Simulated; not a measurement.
# Na2S4Sb2, HSE06: a self-consistent calculation at fixed positions

Program: an electronic-structure code (development build), plane waves with its own PAW datasets. The cell is strained, with displaced atoms. It was generated, and needn't be a real material. It carries a charge of -1 e.

## Input

Lengths are in Å, energies in eV and positions fractional. Keys for the starting density, mixing and convergence are left out.

```yaml
crystal:
  lattice:
    - [5.827858, 0.030166, 0.053428]
    - [0.023031, 5.861885, 0.008317]
    - [-2.682577, -2.749026, 5.651856]
  atoms:
    - { symbol: Na, position: [0.355952, 0.628557, 0.745741] }
    - { symbol: Na, position: [0.633326, 0.373081, 0.251414] }
    - { symbol: S, position: [0.32289, 0.122299, 0.736328] }
    - { symbol: S, position: [0.684318, 0.88206, 0.263591] }
    - { symbol: Sb, position: [0.091821, 0.891177, 0.236703] }
    - { symbol: Sb, position: [0.893714, 0.103174, 0.75743] }
    - { symbol: S, position: [0.14285, 0.296141, 0.241057] }
    - { symbol: S, position: [0.86261, 0.70247, 0.765307] }
kpoints:
  mp_grid: { grid: [2, 2, 2], shift: [0, 0, 0] }
magnetization:
  spin_polarized: false
scf:
  occupations: { method: methfessel_paxton, width: 0.0745 }
hamiltonian:
  pseudopotentials: { kind: paw }
  xc: hse06
total_charge: -1
basis:
  ecutwfc: 420
```

## Result

The hybrid ran on the mesh above. Its free energy and density were then corrected to a 4×4×3 mesh, by adding the change that a PBE run showed between the two meshes.

- Free energy: -19559.0154 eV per cell, -2444.8769 eV per atom (its zero depends on the PAW datasets)
- Valence electrons: 73
- k-points at the start of the run: 8
- Spin: not polarised

Electrons near each atom are the smooth valence density's integral over a sphere (radii in Å: Na 1.40, S 1.32, Sb 1.40). The spheres may overlap, only waves up to 11 Å⁻¹ are summed, and the values aren't ionic charges.

| Atom | Electrons |
|---|---|
| Na 1 | 8.25 |
| Na 2 | 8.25 |
| S 3 | 5.34 |
| S 4 | 5.38 |
| Sb 5 | 13.11 |
| Sb 6 | 13.07 |
| S 7 | 5.43 |
| S 8 | 5.44 |

Long-wave Fourier components of the smooth valence density, as the integral over the cell of the density times exp(-iG·r), in electrons:

| h k l | d, Å | Re | Im |
|---|---|---|---|
| 0 0 1 | 5.680 | 1.24 | 0.05 |
| 1 0 0 | 5.292 | 11.6 | 0.51 |
| 0 1 0 | 5.284 | 12.4 | 0.25 |
| 0 1 -1 | 5.132 | -0.58 | 0.12 |
| 1 0 -1 | 5.074 | 2.99 | 0.34 |
| 1 1 -1 | 4.144 | 1.41 | 0.14 |
| 1 -1 0 | 4.114 | 11.3 | -0.01 |
| 1 1 0 | 3.451 | 21.3 | 1.93 |
| 1 -1 1 | 3.350 | -20.4 | -1.76 |
| 1 -1 -1 | 3.314 | 21.3 | 0.64 |
| 1 1 -2 | 3.253 | -20.7 | -0.70 |
| 1 0 1 | 3.252 | 2.06 | -0.15 |
| 0 1 1 | 3.233 | 0.70 | 0.47 |
| 0 1 -2 | 3.130 | -7.63 | 0.24 |

This state isn't known to be the ground state.
